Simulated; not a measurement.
# P4W2, PBE: a self-consistent calculation at fixed positions

Program: an electronic-structure code (development build), plane waves with its own PAW datasets. The cell matches entry 1537276 of the Crystallography Open Database, at 1.000 times its volume per atom.

## Input

Lengths are in Å, energies in eV and positions fractional. Keys for the starting density, mixing and convergence are left out.

```yaml
crystal:
  lattice:
    - [4.25006974, 1.58402599, 0.0]
    - [4.25006974, -1.58402599, 0.0]
    - [3.66140008, 0.0, -6.50669677]
  atoms:
    - { symbol: P, position: [0.138, 0.138, 0.9759] }
    - { symbol: P, position: [0.862, 0.862, 0.0241] }
    - { symbol: P, position: [0.5988, 0.5988, 0.6032] }
    - { symbol: P, position: [0.4012, 0.4012, 0.3968] }
    - { symbol: W, position: [0.8418, 0.8418, 0.7065], spin: 1, spin_axis: [-0.75887, 0.34937, -0.5496] }
    - { symbol: W, position: [0.1582, 0.1582, 0.2935], spin: 1, spin_axis: [-0.79553, 0.51476, -0.31963] }
kpoints:
  mp_grid: { grid: [6, 6, 3], shift: [0.0, 0.0, 0.5] }
magnetization:
  noncollinear: true
  spin_orbit: false
scf:
  occupations: { method: fermi_dirac }
hamiltonian:
  pseudopotentials: { kind: paw }
  xc: pbe
basis:
  ecutwfc: 420
```

## Result

- Free energy: -23794.7130 eV per cell, -3965.7855 eV per atom (its zero depends on the PAW datasets)
- Energy extrapolated to zero smearing: -23794.6841 eV per cell
- Valence electrons: 48
- k-points at the start of the run: 34
- Spin: spinor wavefunctions, with every site's spin moment under 0.01 μB

Electrons near each atom are the smooth valence density's integral over a sphere (radii in Å: P 1.39, W 1.40). The spheres may overlap, only waves up to 11 Å⁻¹ are summed, and the values aren't ionic charges.

| Atom | Electrons |
|---|---|
| P 1 | 5.03 |
| P 2 | 5.03 |
| P 3 | 4.91 |
| P 4 | 4.91 |
| W 5 | 12.80 |
| W 6 | 12.80 |

Long-wave Fourier components of the smooth valence density, as its integral over the cell times exp(-iG·r), in electrons:

| h k l | d, Å | Re | Im |
|---|---|---|---|
| 0 0 1 | 6.507 | -4.96 | 0.00 |
| 1 1 1 | 4.233 | -13.5 | 0.00 |
| 1 1 0 | 3.704 | -6.48 | 0.00 |
| 1 1 2 | 3.410 | 10.7 | 0.00 |
| 0 0 2 | 3.253 | -8.73 | 0.00 |
| 0 1 0 | 2.913 | 7.26 | 0.00 |
| 1 0 0 | 2.913 | 7.26 | 0.00 |
| 1 0 1 | 2.873 | -10.0 | 0.00 |
| 0 1 1 | 2.873 | -10.0 | 0.00 |
| 1 1 -1 | 2.700 | 9.60 | 0.00 |
| 0 1 -1 | 2.486 | 10.8 | 0.00 |
| 1 0 -1 | 2.486 | 10.8 | 0.00 |
| 1 1 3 | 2.474 | 6.44 | 0.00 |
| 0 1 2 | 2.414 | 1.82 | 0.00 |

This state isn't known to be the ground state.
